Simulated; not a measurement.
# Se2Bi4O4, PBE: a self-consistent calculation at fixed positions

Program: an electronic-structure code (development build), plane waves with its own PAW datasets. The cell is disordered. It was generated, and needn't be a real material.

## Input

Lengths are in Å, energies in eV and positions fractional. Keys for the starting density, mixing and convergence are left out.

```yaml
crystal:
  lattice:
    - [6.543405, 0.382466, -0.183645]
    - [-0.658257, 5.537607, -0.082286]
    - [-0.087891, -0.6264, 5.630766]
  atoms:
    - { symbol: Se, position: [0.014752, 0.432178, 0.401549] }
    - { symbol: Se, position: [0.301154, 0.86541, 0.677703] }
    - { symbol: Bi, position: [0.776718, 0.820966, 0.665117] }
    - { symbol: Bi, position: [0.446371, 0.367986, 0.619965] }
    - { symbol: Bi, position: [0.646179, 0.19716, 0.099207] }
    - { symbol: Bi, position: [0.369451, 0.657207, 0.165316] }
    - { symbol: O, position: [0.050836, 0.876852, 0.35086] }
    - { symbol: O, position: [0.981235, 0.60333, 0.982715] }
    - { symbol: O, position: [0.767078, 0.771143, 0.188398] }
    - { symbol: O, position: [0.108585, 0.969416, 0.023569] }
kpoints:
  mp_grid: { grid: [3, 3, 3], shift: [0.5, 0.0, 0.0] }
magnetization:
  spin_polarized: false
scf:
  occupations: { method: fermi_dirac }
  lower_state_search: "off"
hamiltonian:
  pseudopotentials: { kind: paw }
  xc: pbe
basis:
  ecutwfc: 420
```

## Result

- Free energy: -62779.3887 eV per cell, -6277.9389 eV per atom (its zero depends on the PAW datasets)
- Energy extrapolated to zero smearing: -62779.2413 eV per cell
- Valence electrons: 116
- k-points at the start of the run: 14
- Spin: not polarised

Electrons near each atom are the smooth valence density's integral over a sphere (radii in Å: Se 1.40, Bi 1.40, O 0.95). The spheres may overlap, only waves up to 11 Å⁻¹ are summed, and the values aren't ionic charges.

| Atom | Electrons |
|---|---|
| Se 1 | 14.71 |
| Se 2 | 14.83 |
| Bi 3 | 12.57 |
| Bi 4 | 12.77 |
| Bi 5 | 12.68 |
| Bi 6 | 12.63 |
| O 7 | 5.32 |
| O 8 | 5.30 |
| O 9 | 5.35 |
| O 10 | 5.29 |

Long-wave Fourier components of the smooth valence density, as the integral over the cell of the density times exp(-iG·r), in electrons:

| h k l | d, Å | Re | Im |
|---|---|---|---|
| 1 0 0 | 6.535 | -0.36 | -5.05 |
| 0 0 1 | 5.614 | -6.82 | -4.08 |
| 0 1 0 | 5.523 | -3.47 | 18.9 |
| 1 0 -1 | 4.385 | -9.78 | 18.0 |
| 1 -1 0 | 4.363 | -9.09 | -5.81 |
| 0 1 -1 | 4.211 | 12.9 | -10.4 |
| 1 0 1 | 4.142 | 0.37 | -4.19 |
| 1 1 0 | 4.087 | 5.38 | 10.4 |
| 0 1 1 | 3.711 | 2.02 | 12.1 |
| 1 -1 1 | 3.551 | 5.72 | 5.98 |
| 1 1 -1 | 3.528 | 10.1 | 6.69 |
| 1 -1 -1 | 3.347 | -15.1 | -11.4 |
| 2 0 0 | 3.267 | 2.57 | 7.89 |
| 1 1 1 | 3.118 | 13.0 | 1.28 |

This state isn't known to be the ground state.
